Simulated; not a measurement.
# NdMg, a composed functional: a self-consistent calculation at fixed positions

Program: an electronic-structure code (development build), plane waves with its own PAW datasets. The cell is a known structure type with other elements put in, at an estimated volume. It was generated, and needn't be a real material.

## Input

Lengths are in Å, energies in eV and positions fractional. Keys for the starting density, mixing and convergence are left out.

```yaml
crystal:
  lattice:
    - [3.915801, 0.0, 0.0]
    - [0.0, 3.915801, 0.0]
    - [0.0, 0.0, 3.915801]
  atoms:
    - { symbol: Nd, position: [0.5, 0.5, 0.5] }
    - { symbol: Mg, position: [0.0, 0.0, 0.0] }
kpoints:
  mp_grid: { grid: [5, 5, 5], shift: [0.0, 0.0, 0.0] }
magnetization:
  spin_polarized: false
scf:
  occupations: { method: fermi_dirac }
  lower_state_search: standard
hamiltonian:
  pseudopotentials: { kind: paw }
  xc: { exchange: r2scan, correlation: pbesol }
basis:
  ecutwfc: 500
```

## Result

- Free energy: -9281.2398 eV per cell, -4640.6199 eV per atom (its zero depends on the PAW datasets)
- Energy extrapolated to zero smearing: -9281.0696 eV per cell
- Valence electrons: 24
- k-points at the start of the run: 63 (the crystal's symmetry wasn't imposed)
- Spin: not polarised

Electrons near each atom are the smooth valence density's integral over a sphere (radii in Å: Nd 1.40, Mg 1.40). The spheres may overlap, only waves up to 11 Å⁻¹ are summed, and the values aren't ionic charges.

| Atom | Electrons |
|---|---|
| Nd 1 | 11.48 |
| Mg 2 | 8.90 |

Long-wave Fourier components of the smooth valence density, as its integral over the cell times exp(-iG·r), in electrons:

| h k l | d, Å | Re | Im |
|---|---|---|---|
| 0 0 1 | 3.916 | -0.63 | 0.00 |
| 0 1 0 | 3.916 | -0.63 | 0.00 |
| 1 0 0 | 3.916 | -0.63 | 0.00 |
| 0 1 1 | 2.769 | 12.7 | 0.00 |
| 0 1 -1 | 2.769 | 12.7 | 0.00 |
| 1 0 1 | 2.769 | 12.7 | 0.00 |
| 1 0 -1 | 2.769 | 12.7 | 0.00 |
| 1 1 0 | 2.769 | 12.7 | 0.00 |
| 1 -1 0 | 2.769 | 12.7 | 0.00 |
| 1 1 1 | 2.261 | 1.76 | 0.00 |
| 1 1 -1 | 2.261 | 1.76 | 0.00 |
| 1 -1 1 | 2.261 | 1.76 | 0.00 |
| 1 -1 -1 | 2.261 | 1.76 | 0.00 |
| 0 0 2 | 1.958 | 8.80 | 0.00 |

This state isn't known to be the ground state.
